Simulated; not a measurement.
# W2C2, PBEsol with spin-orbit coupling: a self-consistent calculation at fixed positions

Program: an electronic-structure code (development build), plane waves with its own PAW datasets. The cell matches entry 2102289 of the Crystallography Open Database, at 1.002 times its volume per atom.

## Input

Lengths are in Å, energies in eV and positions fractional. Keys for the starting density, mixing and convergence are left out.

```yaml
crystal:
  lattice:
    - [1.45040452, 2.51217649, 0.0]
    - [4.35121357, -2.51217649, 0.0]
    - [0.0, 0.0, 2.8315587]
  atoms:
    - { symbol: W, position: [0.0, 0.0, 0.0], spin: 1, spin_axis: [0.0, 0.0, 1.0] }
    - { symbol: W, position: [0.5, 0.5, 0.0], spin: 1, spin_axis: [0.0, 0.0, 1.0] }
    - { symbol: C, position: [0.0, 0.66667, 0.5] }
    - { symbol: C, position: [0.5, 0.16667, 0.5] }
kpoints:
  mp_grid: { grid: [6, 4, 6], shift: [0.5, 0.0, 0.0] }
magnetization:
  noncollinear: true
  spin_orbit: true
scf:
  occupations: { method: fermi_dirac, width: 0.0219 }
hamiltonian:
  pseudopotentials: { kind: paw_fr }
  xc: pbesol
basis:
  ecutwfc: 420
```

## Result

- Free energy: -21055.7244 eV per cell, -5263.9311 eV per atom (its zero depends on the PAW datasets)
- Energy extrapolated to zero smearing: -21055.7239 eV per cell
- Valence electrons: 36
- k-points at the start of the run: 72
- Spin: spinor wavefunctions, with every site's spin moment under 0.01 μB

Electrons near each atom are the smooth valence density's integral over a sphere (radii in Å: W 1.40, C 1.06). The spheres may overlap, only waves up to 11 Å⁻¹ are summed, and the values aren't ionic charges.

| Atom | Electrons |
|---|---|
| W 1 | 13.03 |
| W 2 | 13.03 |
| C 3 | 4.09 |
| C 4 | 4.09 |

Long-wave Fourier components of the smooth valence density, as its integral over the cell times exp(-iG·r), in electrons:

| h k l | d, Å | Re | Im |
|---|---|---|---|
| 0 0 1 | 2.832 | 9.22 | 0.00 |
| 1 1 0 | 2.512 | 9.68 | 3.21 |
| 1 -1 0 | 2.512 | 9.68 | -3.21 |
| 0 2 0 | 2.512 | 9.69 | -3.21 |
| 1 1 1 | 1.879 | 7.78 | -1.81 |
| 1 1 -1 | 1.879 | 7.78 | -1.81 |
| 1 -1 1 | 1.879 | 7.78 | 1.81 |
| 1 -1 -1 | 1.879 | 7.78 | 1.81 |
| 0 2 1 | 1.879 | 7.78 | 1.81 |
| 0 2 -1 | 1.879 | 7.78 | 1.81 |
| 2 0 0 | 1.450 | 4.07 | 0.00 |
| 1 3 0 | 1.450 | 4.07 | 0.00 |
| 1 -3 0 | 1.450 | 4.07 | 0.00 |
| 0 0 2 | 1.416 | 3.66 | 0.00 |

This state isn't known to be the ground state.
